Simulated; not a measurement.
# CoSe4SnCu2, PBE: a self-consistent calculation at fixed positions

Program: an electronic-structure code (development build), plane waves with its own PAW datasets. The cell is a slab in vacuum. It was generated, and needn't be a real material.

## Input

Lengths are in Å, energies in eV and positions fractional. Keys for the starting density, mixing and convergence are left out.

```yaml
crystal:
  lattice:
    - [6.86647, 0.0, 0.0]
    - [-2.206969, -5.120071, 0.0]
    - [0.0, 0.0, 13.706438]
  atoms:
    - { symbol: Co, position: [0.109001, 0.067109, 0.065256] }
    - { symbol: Se, position: [0.341301, 0.455043, 0.13135] }
    - { symbol: Se, position: [0.964891, 0.738715, 0.207939] }
    - { symbol: Se, position: [0.567918, 0.057678, 0.30501] }
    - { symbol: Se, position: [0.757807, 0.097498, 0.021873] }
    - { symbol: Sn, position: [0.282552, 0.645372, 0.262865] }
    - { symbol: Cu, position: [0.802025, 0.934606, 0.34307] }
    - { symbol: Cu, position: [0.675938, 0.28405, 0.165734] }
kpoints:
  mp_grid: { grid: [3, 4, 1], shift: [0.0, 0.0, 0.0] }
magnetization:
  spin_polarized: false
scf:
  occupations: { method: fermi_dirac }
  lower_state_search: "off"
hamiltonian:
  pseudopotentials: { kind: paw }
  xc: pbe
basis:
  ecutwfc: 420
```

## Result

- Free energy: -46272.5842 eV per cell, -5784.0730 eV per atom (its zero depends on the PAW datasets)
- Energy extrapolated to zero smearing: -46272.4327 eV per cell
- Valence electrons: 133
- k-points at the start of the run: 7
- Spin: not polarised

Electrons near each atom are the smooth valence density's integral over a sphere (radii in Å: Co 1.39, Se 1.40, Sn 1.40, Cu 1.40). The spheres may overlap, only waves up to 11 Å⁻¹ are summed, and the values aren't ionic charges.

| Atom | Electrons |
|---|---|
| Co 1 | 16.19 |
| Se 2 | 15.23 |
| Se 3 | 14.98 |
| Se 4 | 15.46 |
| Se 5 | 14.80 |
| Sn 6 | 12.56 |
| Cu 7 | 18.55 |
| Cu 8 | 18.48 |

Long-wave Fourier components of the smooth valence density, as its integral over the cell times exp(-iG·r), in electrons:

| h k l | d, Å | Re | Im |
|---|---|---|---|
| 0 0 1 | 13.706 | 38.3 | -95.3 |
| 0 0 2 | 6.853 | -28.1 | -25.4 |
| 1 0 0 | 6.306 | 1.15 | 22.5 |
| 1 0 1 | 5.729 | 21.3 | -0.24 |
| 1 0 -1 | 5.729 | -6.04 | -8.34 |
| 0 1 0 | 5.120 | 28.9 | -10.2 |
| 1 -1 0 | 5.078 | -3.30 | 14.6 |
| 0 1 1 | 4.796 | 2.28 | -35.0 |
| 0 1 -1 | 4.796 | -1.99 | -11.8 |
| 1 -1 1 | 4.762 | 9.72 | 4.72 |
| 1 -1 -1 | 4.762 | 1.76 | -10.2 |
| 1 0 2 | 4.640 | -5.52 | -7.11 |
| 1 0 -2 | 4.640 | 27.0 | 2.11 |
| 0 0 3 | 4.569 | 10.8 | -4.22 |

This state isn't known to be the ground state.
